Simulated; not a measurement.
# FTiPt, r2SCAN: a self-consistent calculation at fixed positions

Program: an electronic-structure code (development build), plane waves with its own PAW datasets. The cell is a known structure type with other elements put in, then strained and with its atoms displaced. It was generated, and needn't be a real material.

## Input

Lengths are in Å, energies in eV and positions fractional. Keys for the starting density, mixing and convergence are left out.

```yaml
crystal:
  lattice:
    - [-0.008114, 2.718572, 2.722113]
    - [2.719372, -0.006741, 2.720739]
    - [2.725203, 2.72303, -0.012572]
  atoms:
    - { symbol: F, position: [0.501266, 0.495667, 0.565534] }
    - { symbol: Ti, position: [0.954143, 0.03392, 0.990329], spin: 1.0 }
    - { symbol: Pt, position: [0.238022, 0.220647, 0.251307] }
kpoints:
  mp_grid: { grid: [6, 6, 6], shift: [0.0, 0.0, 0.5] }
magnetization:
  spin_polarized: true
scf:
  occupations: { method: fermi_dirac, width: 0.0138 }
hamiltonian:
  pseudopotentials: { kind: paw }
  xc: r2scan
basis:
  ecutwfc: 500
```

## Result

- Free energy: -15848.9657 eV per cell, -5282.9886 eV per atom (its zero depends on the PAW datasets)
- Energy extrapolated to zero smearing: -15848.9650 eV per cell
- Valence electrons: 37
- k-points at the start of the run: 108
- Spin: collinear
- Total spin moment of the cell: about 0.1 μB

Electrons near each atom are the smooth valence density's integral over a sphere (radii in Å: F 0.96, Ti 1.40, Pt 1.40). The spheres may overlap, only waves up to 11 Å⁻¹ are summed, and the values aren't ionic charges. The spin moments are the program's own, from other spheres that don't overlap.

| Atom | Electrons | Spin moment, μB |
|---|---|---|
| F 1 | 6.76 | 0.01 |
| Ti 2 | 11.59 | 0.09 |
| Pt 3 | 17.57 | -0.01 |

Long-wave Fourier components of the smooth valence density, as its integral over the cell times exp(-iG·r), in electrons:

| h k l | d, Å | Re | Im |
|---|---|---|---|
| 0 0 1 | 3.157 | 2.37 | -8.79 |
| 1 0 0 | 3.150 | 2.60 | -9.23 |
| 0 1 0 | 3.148 | 3.98 | -12.9 |
| 1 1 1 | 3.137 | -0.44 | 14.2 |
| 1 1 0 | 2.728 | 2.30 | -1.92 |
| 0 1 1 | 2.726 | 1.69 | -4.63 |
| 1 0 1 | 2.724 | 1.13 | -0.39 |
| 1 0 -1 | 1.933 | 14.1 | 3.06 |
| 0 1 -1 | 1.931 | 13.9 | 1.52 |
| 1 -1 0 | 1.928 | 13.9 | 1.45 |
| 1 1 2 | 1.926 | 13.0 | -0.41 |
| 2 1 1 | 1.924 | 13.3 | 2.32 |
| 1 2 1 | 1.923 | 13.6 | 0.81 |
| 1 1 -1 | 1.649 | 1.78 | -5.36 |

This state isn't known to be the ground state.
